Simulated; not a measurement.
# F6Cr2Pd2, r2SCAN: a self-consistent calculation at fixed positions

Program: an electronic-structure code (development build), plane waves with its own PAW datasets. The cell is a known structure type with other elements put in, at an estimated volume. It was generated, and needn't be a real material.

## Input

Lengths are in Å, energies in eV and positions fractional. Keys for the starting density, mixing and convergence are left out.

```yaml
crystal:
  lattice:
    - [-0.33585044, 5.21322749, 0.0]
    - [2.44017446, 2.60661374, 3.83866147]
    - [2.44017446, 2.60661374, -3.83866147]
  atoms:
    - { symbol: F, position: [0.963, 0.239, 0.239] }
    - { symbol: F, position: [0.037, 0.761, 0.761] }
    - { symbol: F, position: [0.5, 0.2305, 0.7695] }
    - { symbol: F, position: [0.5, 0.7695, 0.2305] }
    - { symbol: F, position: [0.442, 0.278, 0.278] }
    - { symbol: F, position: [0.558, 0.722, 0.722] }
    - { symbol: Cr, position: [0.5, 0.5, 0.5] }
    - { symbol: Pd, position: [0.0, 0.2516, 0.7484] }
    - { symbol: Pd, position: [0.0, 0.7484, 0.2516] }
    - { symbol: Cr, position: [0.5, 0.0, 0.0] }
kpoints:
  mp_grid: { grid: [5, 4, 4], shift: [0.5, 0.0, 0.0] }
magnetization:
  spin_polarized: false
scf:
  occupations: { method: fermi_dirac }
  lower_state_search: "off"
hamiltonian:
  pseudopotentials: { kind: paw }
  xc: r2scan
basis:
  ecutwfc: 500
```

## Result

- Free energy: -25589.8633 eV per cell, -2558.9863 eV per atom (its zero depends on the PAW datasets)
- Energy extrapolated to zero smearing: -25589.6377 eV per cell
- Valence electrons: 106
- k-points at the start of the run: 27
- Spin: not polarised

Electrons near each atom are the smooth valence density's integral over a sphere (radii in Å: F 0.96, Cr 1.40, Pd 1.40). The spheres may overlap, only waves up to 11 Å⁻¹ are summed, and the values aren't ionic charges.

| Atom | Electrons |
|---|---|
| F 1 | 6.82 |
| F 2 | 6.82 |
| F 3 | 6.82 |
| F 4 | 6.82 |
| F 5 | 6.87 |
| F 6 | 6.87 |
| Cr 7 | 15.13 |
| Pd 8 | 17.11 |
| Pd 9 | 17.11 |
| Cr 10 | 15.27 |

Long-wave Fourier components of the smooth valence density, as its integral over the cell times exp(-iG·r), in electrons:

| h k l | d, Å | Re | Im |
|---|---|---|---|
| 1 0 1 | 4.313 | -0.44 | 0.00 |
| 1 1 0 | 4.313 | -0.44 | 0.00 |
| 0 0 1 | 4.308 | -0.08 | 0.00 |
| 0 1 0 | 4.308 | -0.08 | 0.00 |
| 0 1 -1 | 3.839 | 5.98 | 0.00 |
| 1 0 0 | 3.808 | -5.19 | 0.00 |
| 1 1 1 | 3.571 | -4.93 | 0.00 |
| 1 1 -1 | 2.703 | -28.7 | 0.00 |
| 1 -1 1 | 2.703 | -28.7 | 0.00 |
| 1 0 2 | 2.614 | -27.5 | 0.00 |
| 1 2 0 | 2.614 | -27.5 | 0.00 |
| 2 1 1 | 2.607 | 30.3 | 0.00 |
| 0 1 1 | 2.603 | 28.5 | 0.00 |
| 1 2 -1 | 2.297 | 4.85 | 0.00 |

This state isn't known to be the ground state.
